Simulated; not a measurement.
# K2CuO3, PBEsol: a self-consistent calculation at fixed positions

Program: an electronic-structure code (development build), plane waves with its own PAW datasets. The cell is a known structure type with other elements put in, at an estimated volume. It was generated, and needn't be a real material.

## Input

Lengths are in Å, energies in eV and positions fractional. Keys for the starting density, mixing and convergence are left out.

```yaml
crystal:
  lattice:
    - [0.0, 0.0, 3.65353289]
    - [0.0, -4.10118258, 0.0]
    - [6.65079295, 2.05059078, -1.82676695]
  atoms:
    - { symbol: K, position: [0.3524, 0.8524, 0.7048] }
    - { symbol: K, position: [0.6476, 0.1476, 0.2952] }
    - { symbol: Cu, position: [0.0, 0.5, 0.0] }
    - { symbol: O, position: [0.154, 0.654, 0.308] }
    - { symbol: O, position: [0.846, 0.346, 0.692] }
    - { symbol: O, position: [0.0, 0.0, 0.0] }
kpoints:
  mp_grid: { grid: [5, 5, 3], shift: [0.5, 0.5, 0.5] }
magnetization:
  spin_polarized: false
scf:
  occupations: { method: gaussian, width: 0.2983 }
  lower_state_search: "off"
hamiltonian:
  pseudopotentials: { kind: paw }
  xc: pbesol
basis:
  ecutwfc: 420
```

## Result

- Free energy: -11299.5302 eV per cell, -1883.2550 eV per atom (its zero depends on the PAW datasets)
- Energy extrapolated to zero smearing: -11299.3363 eV per cell
- Valence electrons: 55
- k-points at the start of the run: 38
- Spin: not polarised

Electrons near each atom are the smooth valence density's integral over a sphere (radii in Å: K 1.40, Cu 1.40, O 0.95). The spheres may overlap, only waves up to 11 Å⁻¹ are summed, and the values aren't ionic charges.

| Atom | Electrons |
|---|---|
| K 1 | 7.90 |
| K 2 | 7.90 |
| Cu 3 | 18.53 |
| O 4 | 5.39 |
| O 5 | 5.39 |
| O 6 | 5.45 |

Long-wave Fourier components of the smooth valence density, as its integral over the cell times exp(-iG·r), in electrons:

| h k l | d, Å | Re | Im |
|---|---|---|---|
| 0 0 1 | 6.651 | 15.0 | 0.00 |
| 0 1 0 | 3.919 | -9.07 | 0.00 |
| 0 1 -1 | 3.919 | -9.07 | 0.00 |
| 1 0 0 | 3.523 | 18.8 | 0.00 |
| 1 0 -1 | 3.523 | 18.8 | 0.00 |
| 0 0 2 | 3.325 | 3.22 | 0.00 |
| 0 1 1 | 3.011 | -10.8 | 0.00 |
| 0 1 -2 | 3.011 | -10.8 | 0.00 |
| 1 0 1 | 2.820 | 18.9 | 0.00 |
| 1 0 -2 | 2.820 | 18.9 | 0.00 |
| 1 1 -1 | 2.728 | -27.1 | 0.00 |
| 1 -1 0 | 2.728 | -27.1 | 0.00 |
| 1 1 0 | 2.524 | -4.28 | 0.00 |
| 1 -1 1 | 2.524 | -4.28 | 0.00 |

This state isn't known to be the ground state.
